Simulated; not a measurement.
# Zr3Gd, PBE: a self-consistent calculation at fixed positions

Program: an electronic-structure code (development build), plane waves with its own PAW datasets. The cell is a known structure type with other elements put in, then strained and with its atoms displaced. It was generated, and needn't be a real material.

## Input

Lengths are in Å, energies in eV and positions fractional. Keys for the starting density, mixing and convergence are left out.

```yaml
crystal:
  lattice:
    - [4.383568, 0.001688, 0.005197]
    - [0.001688, 4.418819, 0.000606]
    - [0.005197, 0.000606, 4.39071]
  atoms:
    - { symbol: Zr, position: [0.004606, 0.488594, 0.516633] }
    - { symbol: Zr, position: [0.492735, 0.004162, 0.512776] }
    - { symbol: Zr, position: [0.490224, 0.498707, 0.998906] }
    - { symbol: Gd, position: [0.013914, 0.045402, 0.000692] }
kpoints:
  mp_grid: { grid: [4, 4, 4], shift: [0.0, 0.5, 0.5] }
magnetization:
  spin_polarized: false
scf:
  occupations: { method: fermi_dirac }
  lower_state_search: "off"
hamiltonian:
  pseudopotentials: { kind: paw }
  xc: pbe
basis:
  ecutwfc: 420
```

## Result

- Free energy: -21875.9829 eV per cell, -5468.9957 eV per atom (its zero depends on the PAW datasets)
- Energy extrapolated to zero smearing: -21875.6044 eV per cell
- Valence electrons: 54
- k-points at the start of the run: 32
- Spin: not polarised

Electrons near each atom are the smooth valence density's integral over a sphere (radii in Å: Zr 1.40, Gd 1.40). The spheres may overlap, only waves up to 11 Å⁻¹ are summed, and the values aren't ionic charges.

| Atom | Electrons |
|---|---|
| Zr 1 | 10.27 |
| Zr 2 | 10.24 |
| Zr 3 | 10.26 |
| Gd 4 | 16.28 |

Long-wave Fourier components of the smooth valence density, as its integral over the cell times exp(-iG·r), in electrons:

| h k l | d, Å | Re | Im |
|---|---|---|---|
| 0 1 0 | 4.419 | 4.70 | -4.80 |
| 0 0 1 | 4.391 | 5.31 | 1.58 |
| 1 0 0 | 4.384 | 5.20 | -2.37 |
| 0 1 1 | 3.115 | 4.29 | -2.75 |
| 0 1 -1 | 3.114 | 4.18 | -2.28 |
| 1 1 0 | 3.113 | 3.93 | -3.92 |
| 1 -1 0 | 3.111 | 4.53 | 2.65 |
| 1 0 1 | 3.106 | 4.71 | -0.81 |
| 1 0 -1 | 3.099 | 4.62 | -0.93 |
| 1 1 1 | 2.542 | 22.5 | -3.52 |
| 1 -1 1 | 2.540 | 22.9 | 1.00 |
| 1 1 -1 | 2.537 | 22.4 | -1.76 |
| 1 -1 -1 | 2.537 | 22.9 | 2.75 |
| 0 2 0 | 2.209 | 17.8 | -3.71 |

This state isn't known to be the ground state.
